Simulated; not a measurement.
# O4Ho2Nd2, PBE: a self-consistent calculation at fixed positions

Program: an electronic-structure code (development build), plane waves with its own PAW datasets. The cell is a known structure type with other elements put in, then strained and with its atoms displaced. It was generated, and needn't be a real material.

## Input

Lengths are in Å, energies in eV and positions fractional. Keys for the starting density, mixing and convergence are left out.

```yaml
crystal:
  lattice:
    - [0.038411, 4.592187, -0.027217]
    - [4.611265, 0.038411, -0.064898]
    - [2.398074, 2.346013, -5.255524]
  atoms:
    - { symbol: O, position: [0.216854, 0.202029, 0.564879] }
    - { symbol: O, position: [0.973044, 0.467602, 0.054929] }
    - { symbol: O, position: [0.544119, 0.05518, 0.936346] }
    - { symbol: O, position: [0.78703, 0.794008, 0.425171] }
    - { symbol: Ho, position: [0.004708, 0.006831, 0.004668] }
    - { symbol: Ho, position: [0.755921, 0.259086, 0.496063] }
    - { symbol: Nd, position: [0.500868, 0.50648, 0.982349] }
    - { symbol: Nd, position: [0.249047, 0.756389, 0.496121] }
kpoints:
  mp_grid: { grid: [4, 4, 4], shift: [0.5, 0.5, 0.0] }
magnetization:
  spin_polarized: false
scf:
  occupations: { method: fermi_dirac }
  lower_state_search: "off"
hamiltonian:
  pseudopotentials: { kind: paw }
  xc: pbe
basis:
  ecutwfc: 420
```

## Result

- Free energy: -39574.2348 eV per cell, -4946.7794 eV per atom (its zero depends on the PAW datasets)
- Energy extrapolated to zero smearing: -39573.3492 eV per cell
- Valence electrons: 94
- k-points at the start of the run: 32
- Spin: not polarised

Electrons near each atom are the smooth valence density's integral over a sphere (radii in Å: O 0.95, Ho 1.40, Nd 1.40). The spheres may overlap, only waves up to 11 Å⁻¹ are summed, and the values aren't ionic charges.

| Atom | Electrons |
|---|---|
| O 1 | 5.72 |
| O 2 | 5.73 |
| O 3 | 5.73 |
| O 4 | 5.74 |
| Ho 5 | 19.38 |
| Ho 6 | 19.33 |
| Nd 7 | 11.89 |
| Nd 8 | 11.87 |

Long-wave Fourier components of the smooth valence density, as its integral over the cell times exp(-iG·r), in electrons:

| h k l | d, Å | Re | Im |
|---|---|---|---|
| 0 0 1 | 5.208 | 0.23 | -0.07 |
| 0 1 1 | 4.259 | 9.18 | 6.43 |
| 1 0 1 | 4.219 | 8.96 | -10.7 |
| 1 0 0 | 4.184 | 10.3 | 9.02 |
| 0 1 0 | 4.172 | 9.39 | -10.3 |
| 1 1 1 | 3.280 | 0.04 | 1.30 |
| 1 -1 0 | 3.227 | 0.00 | -0.57 |
| 1 1 2 | 2.811 | 21.6 | -1.06 |
| 0 1 2 | 2.811 | 2.13 | -5.84 |
| 1 0 2 | 2.785 | 1.98 | -0.01 |
| 1 -1 -1 | 2.757 | 21.5 | 0.68 |
| 1 0 -1 | 2.754 | 1.48 | -1.24 |
| 1 1 0 | 2.741 | 22.4 | -1.68 |
| 0 1 -1 | 2.737 | 1.53 | 2.65 |

This state isn't known to be the ground state.
